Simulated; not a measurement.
# Ni5, r2SCAN: a self-consistent calculation at fixed positions

Program: an electronic-structure code (development build), plane waves with its own PAW datasets. The cell is a crystal's, with a point defect. It was generated, and needn't be a real material.

## Input

Lengths are in Å, energies in eV and positions fractional. Keys for the starting density, mixing and convergence are left out.

```yaml
crystal:
  lattice:
    - [4.955737, -0.022477, 0.055777]
    - [-2.497335, 4.230089, -0.036555]
    - [0.044876, -0.008051, 3.983936]
  atoms:
    - { symbol: Ni, position: [0.335756, 0.662474, 0.986186] }
    - { symbol: Ni, position: [0.739705, 0.393358, 0.989474] }
    - { symbol: Ni, position: [0.510319, 0.023466, 0.442971] }
    - { symbol: Ni, position: [0.471144, 0.510532, 0.472977] }
    - { symbol: Ni, position: [0.98487, 0.476569, 0.535892] }
kpoints:
  mp_grid: { grid: [4, 4, 5], shift: [0.0, 0.0, 0.0] }
magnetization:
  spin_polarized: false
scf:
  occupations: { method: fermi_dirac }
  lower_state_search: "off"
hamiltonian:
  pseudopotentials: { kind: paw }
  xc: r2scan
basis:
  ecutwfc: 500
```

## Result

- Free energy: -29221.5049 eV per cell, -5844.3010 eV per atom (its zero depends on the PAW datasets)
- Energy extrapolated to zero smearing: -29221.2981 eV per cell
- Valence electrons: 90
- k-points at the start of the run: 42
- Spin: not polarised

Electrons near each atom are the smooth valence density's integral over a sphere (radii in Å: Ni 1.38). The spheres may overlap, only waves up to 11 Å⁻¹ are summed, and the values aren't ionic charges.

| Atom | Electrons |
|---|---|
| Ni 1 | 17.61 |
| Ni 2 | 17.69 |
| Ni 3 | 17.60 |
| Ni 4 | 17.65 |
| Ni 5 | 17.91 |

Long-wave Fourier components of the smooth valence density, as its integral over the cell times exp(-iG·r), in electrons:

| h k l | d, Å | Re | Im |
|---|---|---|---|
| 1 -1 0 | 4.290 | -31.9 | 4.34 |
| 1 0 0 | 4.256 | -24.1 | 1.84 |
| 0 1 0 | 4.219 | -35.5 | 0.05 |
| 0 0 1 | 3.983 | -13.7 | -2.18 |
| 1 -1 1 | 2.951 | -1.33 | -3.63 |
| 1 0 1 | 2.934 | 4.57 | 11.5 |
| 0 1 -1 | 2.902 | -3.19 | 12.6 |
| 0 1 1 | 2.891 | -4.26 | -0.72 |
| 1 -1 -1 | 2.888 | -0.75 | -0.52 |
| 1 0 -1 | 2.883 | 5.08 | -7.05 |
| 2 -1 0 | 2.477 | 11.7 | -12.5 |
| 1 -2 0 | 2.455 | 12.4 | -6.28 |
| 1 1 0 | 2.436 | 8.75 | -7.79 |
| 2 -2 0 | 2.145 | 21.5 | 7.22 |

This state isn't known to be the ground state.
